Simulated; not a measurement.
# Si2H2FeC2N2S2, PBE: a self-consistent calculation at fixed positions

Program: an electronic-structure code (development build), plane waves with its own PAW datasets. The cell is a stack of two films. It was generated, and needn't be a real material.

## Input

Lengths are in Å, energies in eV and positions fractional. Keys for the starting density, mixing and convergence are left out.

```yaml
crystal:
  lattice:
    - [3.869432, 0.050733, 0.05636]
    - [0.077506, 5.848982, 0.003926]
    - [0.130934, 0.00597, 8.839152]
  atoms:
    - { symbol: Si, position: [0.77738, 0.613461, 0.12156] }
    - { symbol: Si, position: [0.26899, 0.47301, 0.225036] }
    - { symbol: H, position: [0.759574, 0.880429, 0.110392] }
    - { symbol: H, position: [0.26736, 0.177837, 0.229492] }
    - { symbol: Fe, position: [0.889573, 0.138473, 0.911551] }
    - { symbol: C, position: [0.43222, 0.028817, 0.59417] }
    - { symbol: C, position: [0.937902, 0.490711, 0.619438] }
    - { symbol: "N", position: [0.428368, 0.101125, 0.481186] }
    - { symbol: "N", position: [0.905863, 0.380465, 0.738157] }
    - { symbol: S, position: [0.454841, 0.926379, 0.777987] }
    - { symbol: S, position: [0.913675, 0.583706, 0.435818] }
kpoints:
  mp_grid: { grid: [5, 3, 2], shift: [0.5, 0.0, 0.0] }
magnetization:
  spin_polarized: false
scf:
  occupations: { method: fermi_dirac }
  lower_state_search: "off"
hamiltonian:
  pseudopotentials: { kind: paw }
  xc: pbe
basis:
  ecutwfc: 420
```

## Result

- Free energy: -8849.8748 eV per cell, -804.5341 eV per atom (its zero depends on the PAW datasets)
- Energy extrapolated to zero smearing: -8849.7874 eV per cell
- Valence electrons: 56
- k-points at the start of the run: 16
- Spin: not polarised

Electrons near each atom are the smooth valence density's integral over a sphere (radii in Å: Si 1.40, H 0.66, Fe 1.40, C 1.06, N 1.02, S 1.32). The spheres may overlap, only waves up to 11 Å⁻¹ are summed, and the values aren't ionic charges.

| Atom | Electrons |
|---|---|
| Si 1 | 3.45 |
| Si 2 | 3.43 |
| H 3 | 0.67 |
| H 4 | 0.58 |
| Fe 5 | 15.09 |
| C 6 | 5.09 |
| C 7 | 4.50 |
| N 8 | 5.46 |
| N 9 | 5.12 |
| S 10 | 5.45 |
| S 11 | 5.56 |

Long-wave Fourier components of the smooth valence density, as its integral over the cell times exp(-iG·r), in electrons:

| h k l | d, Å | Re | Im |
|---|---|---|---|
| 0 0 1 | 8.836 | 1.76 | 12.8 |
| 0 1 0 | 5.848 | 5.82 | -11.9 |
| 0 1 1 | 4.878 | 14.7 | 3.02 |
| 0 1 -1 | 4.875 | -1.02 | -14.6 |
| 0 0 2 | 4.418 | 3.58 | 7.30 |
| 1 0 0 | 3.867 | 9.23 | 9.44 |
| 1 0 1 | 3.582 | 2.83 | 12.7 |
| 0 1 2 | 3.526 | 14.0 | 5.32 |
| 0 1 -2 | 3.524 | -1.12 | -11.8 |
| 1 0 -1 | 3.505 | 14.1 | 3.21 |
| 1 1 0 | 3.265 | -4.36 | -7.70 |
| 1 -1 0 | 3.187 | -11.3 | 5.25 |
| 1 1 1 | 3.088 | 25.4 | 2.63 |
| 1 1 -1 | 3.038 | 9.56 | -4.90 |

This state isn't known to be the ground state.
